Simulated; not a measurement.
# Cl6CoIn, r2SCAN: a self-consistent calculation at fixed positions

Program: an electronic-structure code (development build), plane waves with its own PAW datasets. The cell is a known structure type with other elements put in, at an estimated volume. It was generated, and needn't be a real material.

## Input

Lengths are in Å, energies in eV and positions fractional. Keys for the starting density, mixing and convergence are left out.

```yaml
crystal:
  lattice:
    - [6.562768, 0.0, 0.0]
    - [-3.281384, 5.683526, 0.0]
    - [0.0, -3.789013, 5.8491]
  atoms:
    - { symbol: Cl, position: [0.421, 0.23, 0.249] }
    - { symbol: Cl, position: [0.019, 0.44, 0.249] }
    - { symbol: Cl, position: [0.809, 0.828, 0.249] }
    - { symbol: Cl, position: [0.579, 0.77, 0.751] }
    - { symbol: Cl, position: [0.981, 0.56, 0.751] }
    - { symbol: Cl, position: [0.191, 0.172, 0.751] }
    - { symbol: Co, position: [0.5, 0.0, 0.5] }
    - { symbol: In, position: [0.0, 0.0, 0.0] }
kpoints:
  mp_grid: { grid: [4, 4, 3], shift: [0.0, 0.5, 0.0] }
magnetization:
  spin_polarized: false
scf:
  occupations: { method: gaussian, width: 0.0146 }
  lower_state_search: "off"
hamiltonian:
  pseudopotentials: { kind: paw }
  xc: r2scan
basis:
  ecutwfc: 500
```

## Result

- Free energy: -17246.9324 eV per cell, -2155.8665 eV per atom (its zero depends on the PAW datasets)
- Energy extrapolated to zero smearing: -17246.9324 eV per cell
- Valence electrons: 72
- k-points at the start of the run: 24
- Spin: not polarised

Electrons near each atom are the smooth valence density's integral over a sphere (radii in Å: Cl 1.28, Co 1.39, In 1.40). The spheres may overlap, only waves up to 11 Å⁻¹ are summed, and the values aren't ionic charges.

| Atom | Electrons |
|---|---|
| Cl 1 | 6.11 |
| Cl 2 | 6.11 |
| Cl 3 | 6.11 |
| Cl 4 | 6.11 |
| Cl 5 | 6.11 |
| Cl 6 | 6.11 |
| Co 7 | 15.41 |
| In 8 | 11.38 |

Long-wave Fourier components of the smooth valence density, as its integral over the cell times exp(-iG·r), in electrons:

| h k l | d, Å | Re | Im |
|---|---|---|---|
| 0 0 1 | 5.849 | -4.18 | 0.00 |
| 0 1 -1 | 5.407 | 0.92 | 0.00 |
| 1 0 0 | 5.407 | 0.92 | 0.00 |
| 1 -1 0 | 5.407 | 0.92 | 0.00 |
| 1 0 -1 | 4.770 | 20.8 | 0.00 |
| 1 -1 1 | 4.770 | 20.8 | 0.00 |
| 0 1 0 | 4.770 | 20.8 | 0.00 |
| 0 1 -2 | 3.473 | 24.2 | 0.00 |
| 1 0 1 | 3.473 | 24.2 | 0.00 |
| 1 -1 -1 | 3.473 | 24.2 | 0.00 |
| 1 1 -1 | 3.281 | 10.5 | 0.00 |
| 1 -2 1 | 3.281 | 10.5 | 0.00 |
| 2 -1 0 | 3.281 | 10.5 | 0.00 |
| 1 -1 2 | 2.986 | -8.32 | 0.00 |

This state isn't known to be the ground state.
